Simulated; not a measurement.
# Hf2Si2O8Pt, r2SCAN: a self-consistent calculation at fixed positions

Program: an electronic-structure code (development build), plane waves with its own PAW datasets. The cell is a crystal's, with a point defect. It was generated, and needn't be a real material.

## Input

Lengths are in Å, energies in eV and positions fractional. Keys for the starting density, mixing and convergence are left out.

```yaml
crystal:
  lattice:
    - [-3.398231, 3.474966, 3.017468]
    - [3.530232, -3.50934, 3.200842]
    - [3.436378, 3.547487, -3.055353]
  atoms:
    - { symbol: Hf, position: [0.919232, 0.112265, 0.792978] }
    - { symbol: Hf, position: [0.116487, 0.850454, 0.249769] }
    - { symbol: Si, position: [0.354115, 0.647405, 0.779382] }
    - { symbol: Si, position: [0.647939, 0.3643, 0.189287] }
    - { symbol: O, position: [0.254378, 0.19431, 0.100008] }
    - { symbol: O, position: [0.157359, 0.601563, 0.927782] }
    - { symbol: O, position: [0.623016, 0.205446, 0.430369] }
    - { symbol: O, position: [0.237717, 0.290662, 0.564783] }
    - { symbol: O, position: [0.750863, 0.848364, 0.943464] }
    - { symbol: O, position: [0.844231, 0.802402, 0.475287] }
    - { symbol: O, position: [0.398607, 0.805855, 0.553474] }
    - { symbol: O, position: [0.75649, 0.341168, 0.994522] }
    - { symbol: Pt, position: [0.321978, 0.500692, 0.353925] }
kpoints:
  mp_grid: { grid: [4, 4, 4], shift: [0.0, 0.5, 0.5] }
magnetization:
  spin_polarized: false
scf:
  occupations: { method: gaussian, width: 0.1714 }
  lower_state_search: "off"
hamiltonian:
  pseudopotentials: { kind: paw }
  xc: r2scan
basis:
  ecutwfc: 500
```

## Result

- Free energy: -49830.3965 eV per cell, -3833.1074 eV per atom (its zero depends on the PAW datasets)
- Energy extrapolated to zero smearing: -49830.3882 eV per cell
- Valence electrons: 126
- k-points at the start of the run: 32
- Spin: not polarised

Electrons near each atom are the smooth valence density's integral over a sphere (radii in Å: Hf 1.40, Si 1.40, O 0.95, Pt 1.40). The spheres may overlap, only waves up to 11 Å⁻¹ are summed, and the values aren't ionic charges.

| Atom | Electrons |
|---|---|
| Hf 1 | 24.28 |
| Hf 2 | 23.78 |
| Si 3 | 5.82 |
| Si 4 | 5.78 |
| O 5 | 6.07 |
| O 6 | 5.93 |
| O 7 | 5.62 |
| O 8 | 5.81 |
| O 9 | 5.81 |
| O 10 | 5.74 |
| O 11 | 6.22 |
| O 12 | 6.02 |
| Pt 13 | 19.04 |

Long-wave Fourier components of the smooth valence density, as its integral over the cell times exp(-iG·r), in electrons:

| h k l | d, Å | Re | Im |
|---|---|---|---|
| 0 0 1 | 4.972 | -2.65 | -10.3 |
| 1 -1 0 | 4.916 | 11.5 | 12.9 |
| 0 1 0 | 4.736 | 13.1 | 1.24 |
| 0 1 -1 | 4.680 | -14.3 | -17.5 |
| 1 0 0 | 4.628 | 23.9 | -16.0 |
| 1 0 -1 | 4.542 | 43.9 | 4.64 |
| 1 -1 1 | 3.511 | -38.5 | -0.24 |
| 1 -1 -1 | 3.481 | 30.6 | -4.76 |
| 1 1 -1 | 3.107 | -11.7 | -3.26 |
| 0 1 1 | 2.835 | 22.0 | 3.81 |
| 1 -2 0 | 2.826 | -8.08 | -1.74 |
| 1 -2 1 | 2.822 | -18.2 | 24.1 |
| 1 0 1 | 2.819 | -11.2 | 15.8 |
| 0 1 -2 | 2.799 | -15.1 | 0.98 |

This state isn't known to be the ground state.
